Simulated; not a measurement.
# MnPr, a composed functional: a self-consistent calculation at fixed positions

Program: an electronic-structure code (development build), plane waves with its own PAW datasets. The cell is a known structure type with other elements put in, then strained and with its atoms displaced. It was generated, and needn't be a real material.

## Input

Lengths are in Å, energies in eV and positions fractional. Keys for the starting density, mixing and convergence are left out.

```yaml
crystal:
  lattice:
    - [3.526944, -0.007628, -0.001626]
    - [-0.007628, 3.594209, 0.057135]
    - [-0.001626, 0.057135, 3.565568]
  atoms:
    - { symbol: Mn, position: [0.017953, 0.049465, 0.02785] }
    - { symbol: Pr, position: [0.505364, 0.439891, 0.496826] }
kpoints:
  mp_grid: { grid: [5, 5, 5], shift: [0.5, 0.5, 0.5] }
magnetization:
  spin_polarized: false
scf:
  occupations: { method: fermi_dirac }
  lower_state_search: "off"
hamiltonian:
  pseudopotentials: { kind: paw }
  xc: { exchange: { rpbe: 0.68, b88: 0.32 }, correlation: pbe }
basis:
  ecutwfc: 420
```

## Result

- Free energy: -10852.3114 eV per cell, -5426.1557 eV per atom (its zero depends on the PAW datasets)
- Energy extrapolated to zero smearing: -10852.1622 eV per cell
- Valence electrons: 28
- k-points at the start of the run: 63
- Spin: not polarised

Electrons near each atom are the smooth valence density's integral over a sphere (radii in Å: Mn 1.40, Pr 1.40). The spheres may overlap, only waves up to 11 Å⁻¹ are summed, and the values aren't ionic charges.

| Atom | Electrons |
|---|---|
| Mn 1 | 14.31 |
| Pr 2 | 10.55 |

Long-wave Fourier components of the smooth valence density, as its integral over the cell times exp(-iG·r), in electrons:

| h k l | d, Å | Re | Im |
|---|---|---|---|
| 0 1 0 | 3.593 | 4.44 | -6.20 |
| 0 0 1 | 3.564 | 4.36 | -2.16 |
| 1 0 0 | 3.527 | 4.49 | -1.07 |
| 0 1 1 | 2.572 | 12.2 | -2.71 |
| 1 -1 0 | 2.522 | 12.8 | 0.16 |
| 1 1 0 | 2.511 | 12.2 | -2.39 |
| 1 0 -1 | 2.508 | 13.2 | 0.35 |
| 1 0 1 | 2.506 | 12.9 | -2.65 |
| 0 1 -1 | 2.491 | 12.8 | 0.18 |
| 1 -1 -1 | 2.082 | 4.76 | 3.97 |
| 1 1 1 | 2.074 | 3.86 | -5.32 |
| 1 -1 1 | 2.037 | 5.24 | 1.15 |
| 1 1 -1 | 2.032 | 4.95 | -2.68 |
| 0 2 0 | 1.796 | 6.53 | -2.74 |

This state isn't known to be the ground state.
